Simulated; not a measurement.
# Fe2Nb2O8, PBE +U: a self-consistent calculation at fixed positions

Program: an electronic-structure code (development build), plane waves with its own PAW datasets. The cell matches entry 2002235 of the Crystallography Open Database, at 0.986 times its volume per atom.

## Input

Lengths are in Å, energies in eV and positions fractional. Keys for the starting density, mixing and convergence are left out.

```yaml
crystal:
  lattice:
    - [4.96879398, 0.0, 0.0]
    - [0.0, 5.58093506, 0.0]
    - [-0.00483741, 0.0, 4.61544424]
  atoms:
    - { symbol: Fe, position: [0.25, 0.6687, 0.5] }
    - { symbol: Fe, position: [0.75, 0.3313, 0.5] }
    - { symbol: Nb, position: [0.25, 0.1824, 0.0] }
    - { symbol: Nb, position: [0.75, 0.8176, 0.0] }
    - { symbol: O, position: [0.919, 0.116, 0.767] }
    - { symbol: O, position: [0.581, 0.116, 0.233] }
    - { symbol: O, position: [0.081, 0.884, 0.233] }
    - { symbol: O, position: [0.419, 0.884, 0.767] }
    - { symbol: O, position: [0.418, 0.384, 0.738] }
    - { symbol: O, position: [0.082, 0.384, 0.262] }
    - { symbol: O, position: [0.582, 0.616, 0.262] }
    - { symbol: O, position: [0.918, 0.616, 0.738] }
kpoints:
  mp_grid: { grid: [4, 3, 4], shift: [0.5, 0.5, 0.0] }
magnetization:
  spin_polarized: true
scf:
  occupations: { method: fermi_dirac, width: 0.0653 }
hamiltonian:
  pseudopotentials: { kind: paw }
  xc: pbe
  hubbard:
    projectors: all-electron-ortho-atomic
    sites: [{ species: Fe, l: d, u_eff: 6.34 }]
basis:
  ecutwfc: 420
```

## Result

- Free energy: -22604.8988 eV per cell, -1883.7416 eV per atom (its zero depends on the PAW datasets)
- Energy extrapolated to zero smearing: -22604.8988 eV per cell
- Valence electrons: 106
- k-points at the start of the run: 24 (the crystal's symmetry wasn't imposed)
- Spin: collinear
- Total spin moment of the cell: about 0.0 μB

Electrons near each atom are the smooth valence density's integral over a sphere (radii in Å: Fe 1.40, Nb 1.40, O 0.95). The spheres may overlap, only waves up to 11 Å⁻¹ are summed, and the values aren't ionic charges. The spin moments are the program's own, from other spheres that don't overlap.

| Atom | Electrons | Spin moment, μB |
|---|---|---|
| Fe 1 | 15.81 | 3.92 |
| Fe 2 | 15.81 | -3.92 |
| Nb 3 | 12.19 | -0.01 |
| Nb 4 | 12.19 | 0.01 |
| O 5 | 5.79 | -0.08 |
| O 6 | 5.79 | -0.08 |
| O 7 | 5.79 | 0.08 |
| O 8 | 5.79 | 0.08 |
| O 9 | 5.81 | -0.02 |
| O 10 | 5.81 | -0.02 |
| O 11 | 5.81 | 0.02 |
| O 12 | 5.81 | 0.02 |

Long-wave Fourier components of the smooth valence density, as its integral over the cell times exp(-iG·r), in electrons:

| h k l | d, Å | Re | Im |
|---|---|---|---|
| 0 1 0 | 5.581 | -5.16 | 0.00 |
| 0 0 1 | 4.615 | -7.23 | 0.00 |
| 1 1 0 | 3.711 | 6.68 | 0.00 |
| 1 -1 0 | 3.711 | -6.68 | 0.00 |
| 0 1 1 | 3.557 | 20.8 | 0.00 |
| 0 1 -1 | 3.557 | 20.8 | 0.00 |
| 1 1 -1 | 2.893 | -29.4 | 0.00 |
| 1 -1 -1 | 2.893 | 29.4 | 0.00 |
| 1 1 1 | 2.891 | -29.4 | 0.00 |
| 1 -1 1 | 2.891 | 29.4 | 0.00 |
| 0 2 0 | 2.791 | -15.4 | 0.00 |
| 2 0 0 | 2.484 | -14.1 | 0.00 |
| 1 2 0 | 2.433 | -9.50 | 0.00 |
| 1 -2 0 | 2.433 | 9.50 | 0.00 |

This state isn't known to be the ground state.
